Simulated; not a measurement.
# O8Cd4Ti2, a composed functional: a self-consistent calculation at fixed positions

Program: an electronic-structure code (development build), plane waves with its own PAW datasets. The cell is a known structure type with other elements put in, at an estimated volume. It was generated, and needn't be a real material.

## Input

Lengths are in Å, energies in eV and positions fractional. Keys for the starting density, mixing and convergence are left out.

```yaml
crystal:
  lattice:
    - [5.42440988, 0.0, 0.0]
    - [0.0, 9.67121715, 0.0]
    - [0.0, 0.0, 3.12299707]
  atoms:
    - { symbol: O, position: [0.37, 0.31, 0.0] }
    - { symbol: O, position: [0.63, 0.69, 0.0] }
    - { symbol: O, position: [0.87, 0.19, 0.0] }
    - { symbol: O, position: [0.13, 0.81, 0.0] }
    - { symbol: Cd, position: [0.058, 0.32, 0.5] }
    - { symbol: Cd, position: [0.942, 0.68, 0.5] }
    - { symbol: Cd, position: [0.558, 0.18, 0.5] }
    - { symbol: Cd, position: [0.442, 0.82, 0.5] }
    - { symbol: Ti, position: [0.0, 0.0, 0.0] }
    - { symbol: Ti, position: [0.5, 0.5, 0.0] }
    - { symbol: O, position: [0.21, 0.05, 0.5] }
    - { symbol: O, position: [0.79, 0.95, 0.5] }
    - { symbol: O, position: [0.71, 0.45, 0.5] }
    - { symbol: O, position: [0.29, 0.55, 0.5] }
kpoints:
  mp_grid: { grid: [4, 2, 6], shift: [0.5, 0.5, 0.0] }
magnetization:
  spin_polarized: false
scf:
  occupations: { method: methfessel_paxton, width: 0.0429 }
  lower_state_search: "off"
hamiltonian:
  pseudopotentials: { kind: paw }
  xc:
    exchange: { pbe: { weight: 1.0, kappa: 1.081, mu: 0.1823 } }
    correlation: { pbe: { weight: 1.0, beta: 0.0598 } }
basis:
  ecutwfc: 420
```

## Result

- Free energy: -42432.9650 eV per cell, -3030.9261 eV per atom (its zero depends on the PAW datasets)
- Energy extrapolated to zero smearing: -42432.9650 eV per cell
- Valence electrons: 152
- k-points at the start of the run: 8
- Spin: not polarised

Electrons near each atom are the smooth valence density's integral over a sphere (radii in Å: O 0.95, Cd 1.40, Ti 1.40). The spheres may overlap, only waves up to 11 Å⁻¹ are summed, and the values aren't ionic charges.

| Atom | Electrons |
|---|---|
| O 1 | 5.69 |
| O 2 | 5.69 |
| O 3 | 5.69 |
| O 4 | 5.69 |
| Cd 5 | 18.78 |
| Cd 6 | 18.78 |
| Cd 7 | 18.78 |
| Cd 8 | 18.78 |
| Ti 9 | 11.78 |
| Ti 10 | 11.78 |
| O 11 | 5.70 |
| O 12 | 5.70 |
| O 13 | 5.70 |
| O 14 | 5.70 |

Long-wave Fourier components of the smooth valence density, as its integral over the cell times exp(-iG·r), in electrons:

| h k l | d, Å | Re | Im |
|---|---|---|---|
| 0 2 0 | 4.836 | -22.3 | 0.00 |
| 1 1 0 | 4.731 | 2.82 | 0.00 |
| 1 -1 0 | 4.731 | 2.82 | 0.00 |
| 1 2 0 | 3.610 | 15.1 | 0.00 |
| 1 -2 0 | 3.610 | -15.1 | 0.00 |
| 0 0 1 | 3.123 | -40.6 | 0.00 |
| 1 3 0 | 2.771 | 51.5 | 0.00 |
| 1 -3 0 | 2.771 | 51.5 | 0.00 |
| 2 0 0 | 2.712 | 34.8 | 0.00 |
| 0 2 1 | 2.623 | 18.7 | 0.00 |
| 0 2 -1 | 2.623 | 18.7 | 0.00 |
| 2 1 0 | 2.611 | -16.7 | 0.00 |
| 2 -1 0 | 2.611 | 16.7 | 0.00 |
| 1 1 1 | 2.606 | 32.4 | 0.00 |

This state isn't known to be the ground state.
